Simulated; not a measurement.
# Br2N2Hf2, r2SCAN with spin-orbit coupling: a self-consistent calculation at fixed positions

Program: an electronic-structure code (development build), plane waves with its own PAW datasets. The cell matches entry 1532008 of the Crystallography Open Database, at 1.022 times its volume per atom.

## Input

Lengths are in Å, energies in eV and positions fractional. Keys for the starting density, mixing and convergence are left out.

```yaml
crystal:
  lattice:
    - [4.146536, 0.0, 0.0]
    - [0.0, 3.586882, 0.0]
    - [0.0, 0.0, 8.707071]
  atoms:
    - { symbol: Br, position: [0.25, 0.25, 0.3393] }
    - { symbol: Br, position: [0.75, 0.75, 0.6607] }
    - { symbol: "N", position: [0.25, 0.25, 0.959] }
    - { symbol: "N", position: [0.75, 0.75, 0.041] }
    - { symbol: Hf, position: [0.25, 0.75, 0.1] }
    - { symbol: Hf, position: [0.75, 0.25, 0.9] }
kpoints:
  mp_grid: { grid: [4, 5, 2], shift: [0.0, 0.5, 0.0] }
magnetization:
  noncollinear: true
  spin_orbit: true
scf:
  occupations: { method: fermi_dirac }
hamiltonian:
  pseudopotentials: { kind: paw_fr }
  xc: r2scan
basis:
  ecutwfc: 500
```

## Result

- Free energy: -37774.8818 eV per cell, -6295.8136 eV per atom (its zero depends on the PAW datasets)
- Energy extrapolated to zero smearing: -37774.8818 eV per cell
- Valence electrons: 76
- k-points at the start of the run: 18
- Spin: spinor wavefunctions, with every site's spin moment under 0.01 μB

Electrons near each atom are the smooth valence density's integral over a sphere (radii in Å: Br 1.40, N 1.02, Hf 1.40). The spheres may overlap, only waves up to 11 Å⁻¹ are summed, and the values aren't ionic charges.

| Atom | Electrons |
|---|---|
| Br 1 | 6.15 |
| Br 2 | 6.15 |
| N 3 | 5.07 |
| N 4 | 5.07 |
| Hf 5 | 24.14 |
| Hf 6 | 24.14 |

Long-wave Fourier components of the smooth valence density, as its integral over the cell times exp(-iG·r), in electrons:

| h k l | d, Å | Re | Im |
|---|---|---|---|
| 0 0 1 | 8.707 | 42.1 | 0.00 |
| 0 0 2 | 4.354 | 16.4 | 0.00 |
| 1 0 1 | 3.744 | -27.6 | 0.00 |
| 1 0 -1 | 3.744 | 27.6 | 0.00 |
| 0 1 1 | 3.317 | 17.7 | 0.00 |
| 0 1 -1 | 3.317 | -17.7 | 0.00 |
| 1 0 2 | 3.003 | -24.4 | 0.00 |
| 1 0 -2 | 3.003 | 24.4 | 0.00 |
| 0 1 2 | 2.768 | 38.9 | 0.00 |
| 0 1 -2 | 2.768 | -38.9 | 0.00 |
| 1 1 0 | 2.713 | 21.2 | 0.00 |
| 1 -1 0 | 2.713 | -21.2 | 0.00 |
| 1 1 1 | 2.590 | 21.4 | 0.00 |
| 1 1 -1 | 2.590 | 21.4 | 0.00 |

This state isn't known to be the ground state.
